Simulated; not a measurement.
# In4As2CdSc2Ag4, a composed functional: a self-consistent calculation at fixed positions

Program: an electronic-structure code (development build), plane waves with its own PAW datasets. The cell is a stack of two films. It was generated, and needn't be a real material.

## Input

Lengths are in Å, energies in eV and positions fractional. Keys for the starting density, mixing and convergence are left out.

```yaml
crystal:
  lattice:
    - [4.608911, -0.011371, -0.008398]
    - [-2.294608, -3.966597, -0.026183]
    - [-0.027475, 0.114775, 14.978636]
  atoms:
    - { symbol: In, position: [0.081183, 0.205103, 0.39321] }
    - { symbol: In, position: [0.640077, 0.474507, 0.060035] }
    - { symbol: As, position: [0.0807, 0.190608, 0.124851] }
    - { symbol: As, position: [0.689745, 0.481543, 0.348191] }
    - { symbol: Cd, position: [0.37882, 0.842138, 0.227308] }
    - { symbol: Sc, position: [0.212118, 0.787332, 0.710981] }
    - { symbol: Sc, position: [0.844244, 0.007409, 0.971011] }
    - { symbol: In, position: [0.92213, 0.087789, 0.560238] }
    - { symbol: In, position: [0.556993, 0.406156, 0.837834] }
    - { symbol: Ag, position: [0.526154, 0.392973, 0.644581] }
    - { symbol: Ag, position: [0.244563, 0.771581, 0.90544] }
    - { symbol: Ag, position: [0.204813, 0.756184, 0.490468] }
    - { symbol: Ag, position: [0.836699, 0.072127, 0.766968] }
kpoints:
  mp_grid: { grid: [5, 5, 2], shift: [0.5, 0.5, 0.0] }
magnetization:
  spin_polarized: false
scf:
  occupations: { method: fermi_dirac, width: 0.0633 }
  lower_state_search: "off"
hamiltonian:
  pseudopotentials: { kind: paw }
  xc: { exchange: r2scan, correlation: pbe }
basis:
  ecutwfc: 500
```

## Result

- Free energy: -75136.0432 eV per cell, -5779.6956 eV per atom (its zero depends on the PAW datasets)
- Energy extrapolated to zero smearing: -75136.0103 eV per cell
- Valence electrons: 200
- k-points at the start of the run: 26
- Spin: not polarised

Electrons near each atom are the smooth valence density's integral over a sphere (radii in Å: In 1.40, As 1.40, Cd 1.40, Sc 1.40, Ag 1.40). The spheres may overlap, only waves up to 11 Å⁻¹ are summed, and the values aren't ionic charges.

| Atom | Electrons |
|---|---|
| In 1 | 11.59 |
| In 2 | 11.61 |
| As 3 | 14.21 |
| As 4 | 14.04 |
| Cd 5 | 18.53 |
| Sc 6 | 9.57 |
| Sc 7 | 9.77 |
| In 8 | 11.60 |
| In 9 | 11.63 |
| Ag 10 | 18.20 |
| Ag 11 | 18.26 |
| Ag 12 | 18.13 |
| Ag 13 | 18.27 |

Long-wave Fourier components of the smooth valence density, as its integral over the cell times exp(-iG·r), in electrons:

| h k l | d, Å | Re | Im |
|---|---|---|---|
| 0 0 1 | 14.977 | -3.31 | 16.0 |
| 0 0 2 | 7.489 | -4.86 | 3.74 |
| 0 0 3 | 4.992 | -6.11 | -3.29 |
| 1 0 0 | 3.995 | 0.11 | -10.3 |
| 1 -1 0 | 3.978 | -1.90 | -1.77 |
| 0 1 0 | 3.972 | 8.62 | 1.32 |
| 1 0 -1 | 3.870 | 5.59 | 6.74 |
| 0 1 -1 | 3.854 | 2.44 | -1.90 |
| 1 0 1 | 3.850 | -16.9 | 4.51 |
| 1 -1 1 | 3.849 | 3.11 | 9.45 |
| 1 -1 -1 | 3.840 | 0.30 | 4.17 |
| 0 1 1 | 3.825 | 9.40 | 6.94 |
| 0 0 4 | 3.744 | -5.87 | 5.34 |
| 1 0 -2 | 3.541 | 21.7 | -11.8 |

This state isn't known to be the ground state.
